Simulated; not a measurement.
# Ag2Pr2S4, PBE: a self-consistent calculation at fixed positions

Program: an electronic-structure code (development build), plane waves with its own PAW datasets. The cell is a known structure type with other elements put in, at an estimated volume. It was generated, and needn't be a real material.

## Input

Lengths are in Å, energies in eV and positions fractional. Keys for the starting density, mixing and convergence are left out.

```yaml
crystal:
  lattice:
    - [0.0, 5.57816519, 0.0]
    - [5.57816519, 0.0, 0.0]
    - [2.7890831, 2.7890831, -6.14629237]
  atoms:
    - { symbol: Ag, position: [0.5, 0.5, 0.0] }
    - { symbol: Ag, position: [0.25, 0.75, 0.5] }
    - { symbol: Pr, position: [0.0, 0.0, 0.0] }
    - { symbol: Pr, position: [0.75, 0.25, 0.5] }
    - { symbol: S, position: [0.29, 0.29, 0.42] }
    - { symbol: S, position: [0.04, 0.54, 0.92] }
    - { symbol: S, position: [0.46, 0.96, 0.08] }
    - { symbol: S, position: [0.71, 0.71, 0.58] }
kpoints:
  mp_grid: { grid: [4, 4, 3], shift: [0.0, 0.0, 0.5] }
magnetization:
  spin_polarized: true
scf:
  occupations: { method: fermi_dirac }
hamiltonian:
  pseudopotentials: { kind: paw }
  xc: pbe
basis:
  ecutwfc: 420
```

## Result

- Free energy: -32666.8681 eV per cell, -4083.3585 eV per atom (its zero depends on the PAW datasets)
- Energy extrapolated to zero smearing: -32666.6956 eV per cell
- Valence electrons: 88
- k-points at the start of the run: 17
- Spin: collinear
- Total spin moment of the cell: about 4.1 μB

Electrons near each atom are the smooth valence density's integral over a sphere (radii in Å: Ag 1.40, Pr 1.40, S 1.32). The spheres may overlap, only waves up to 11 Å⁻¹ are summed, and the values aren't ionic charges. The spin moments are the program's own, from other spheres that don't overlap.

| Atom | Electrons | Spin moment, μB |
|---|---|---|
| Ag 1 | 17.96 | -0.04 |
| Ag 2 | 17.96 | -0.04 |
| Pr 3 | 10.37 | 2.11 |
| Pr 4 | 10.37 | 2.11 |
| S 5 | 5.32 | -0.07 |
| S 6 | 5.32 | -0.07 |
| S 7 | 5.32 | -0.07 |
| S 8 | 5.32 | -0.07 |

Long-wave Fourier components of the smooth valence density, as its integral over the cell times exp(-iG·r), in electrons:

| h k l | d, Å | Re | Im |
|---|---|---|---|
| 0 1 1 | 5.080 | -9.37 | -9.37 |
| 1 0 1 | 5.080 | -9.37 | 9.37 |
| 0 1 0 | 5.080 | -9.37 | 9.37 |
| 1 0 0 | 5.080 | -9.37 | -9.37 |
| 1 -1 -1 | 3.320 | 28.9 | 0.00 |
| 1 1 2 | 3.320 | 28.9 | 0.00 |
| 1 -1 1 | 3.320 | 28.9 | 0.00 |
| 1 1 0 | 3.320 | 28.9 | 0.00 |
| 0 1 2 | 3.302 | -2.82 | 2.82 |
| 1 0 2 | 3.302 | -2.82 | -2.82 |
| 1 0 -1 | 3.302 | -2.82 | 2.82 |
| 0 1 -1 | 3.302 | -2.82 | -2.82 |
| 0 0 2 | 3.073 | 43.8 | 0.00 |
| 0 2 1 | 2.789 | 43.2 | 0.00 |

This state isn't known to be the ground state. An open f shell has many self-consistent states, and a run often ends in a higher one.
